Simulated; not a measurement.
# SnSe4Cu2Be, r2SCAN with spin-orbit coupling: a self-consistent calculation at fixed positions

Program: an electronic-structure code (development build), plane waves with its own PAW datasets. The cell is a known structure type with other elements put in, at an estimated volume. It was generated, and needn't be a real material.

## Input

Lengths are in Å, energies in eV and positions fractional. Keys for the starting density, mixing and convergence are left out.

```yaml
crystal:
  lattice:
    - [0.0, 5.578763, 0.0]
    - [5.578763, 0.0, 0.0]
    - [2.789381, 2.789381, -5.559834]
  atoms:
    - { symbol: Sn, position: [0.5, 0.5, 0.0] }
    - { symbol: Se, position: [0.6301, 0.6301, 0.2572] }
    - { symbol: Se, position: [0.3699, 0.8873, 0.7428] }
    - { symbol: Se, position: [0.1127, 0.1127, 0.2572] }
    - { symbol: Se, position: [0.8873, 0.3699, 0.7428] }
    - { symbol: Cu, position: [0.75, 0.25, 0.5], spin: 1, spin_axis: [0.40917, 0.40917, -0.81557] }
    - { symbol: Cu, position: [0.25, 0.75, 0.5], spin: 1, spin_axis: [0.40917, 0.40917, -0.81557] }
    - { symbol: Be, position: [0.0, 0.0, 0.0] }
kpoints:
  mp_grid: { grid: [4, 4, 3], shift: [0.5, 0.5, 0.5] }
magnetization:
  noncollinear: true
  spin_orbit: true
scf:
  occupations: { method: gaussian, width: 0.1256 }
hamiltonian:
  pseudopotentials: { kind: paw_fr }
  xc: r2scan
basis:
  ecutwfc: 500
```

## Result

- Free energy: -41283.6652 eV per cell, -5160.4581 eV per atom (its zero depends on the PAW datasets)
- Energy extrapolated to zero smearing: -41283.6652 eV per cell
- Valence electrons: 118
- k-points at the start of the run: 26
- Spin: spinor wavefunctions, with every site's spin moment under 0.01 μB

Electrons near each atom are the smooth valence density's integral over a sphere (radii in Å: Sn 1.40, Se 1.40, Cu 1.40, Be 1.31). The spheres may overlap, only waves up to 11 Å⁻¹ are summed, and the values aren't ionic charges.

| Atom | Electrons |
|---|---|
| Sn 1 | 12.35 |
| Se 2 | 15.18 |
| Se 3 | 15.18 |
| Se 4 | 15.18 |
| Se 5 | 15.18 |
| Cu 6 | 18.67 |
| Cu 7 | 18.67 |
| Be 8 | 1.61 |

Long-wave Fourier components of the smooth valence density, as its integral over the cell times exp(-iG·r), in electrons:

| h k l | d, Å | Re | Im |
|---|---|---|---|
| 0 0 1 | 5.560 | -24.6 | 0.00 |
| 0 1 0 | 4.986 | -7.77 | 0.00 |
| 1 0 0 | 4.986 | -7.77 | 0.00 |
| 0 1 1 | 4.986 | -7.77 | 0.00 |
| 1 0 1 | 4.986 | -7.77 | 0.00 |
| 1 -1 0 | 3.945 | -21.6 | 0.00 |
| 1 1 1 | 3.945 | -21.6 | 0.00 |
| 1 1 0 | 3.217 | 39.2 | -45.4 |
| 1 -1 1 | 3.217 | 39.2 | -45.4 |
| 1 -1 -1 | 3.217 | 39.2 | 45.4 |
| 1 1 2 | 3.217 | 39.2 | 45.4 |
| 0 1 -1 | 3.087 | -9.56 | 0.00 |
| 1 0 -1 | 3.087 | -9.56 | 0.00 |
| 0 1 2 | 3.087 | -9.56 | 0.00 |

This state isn't known to be the ground state.
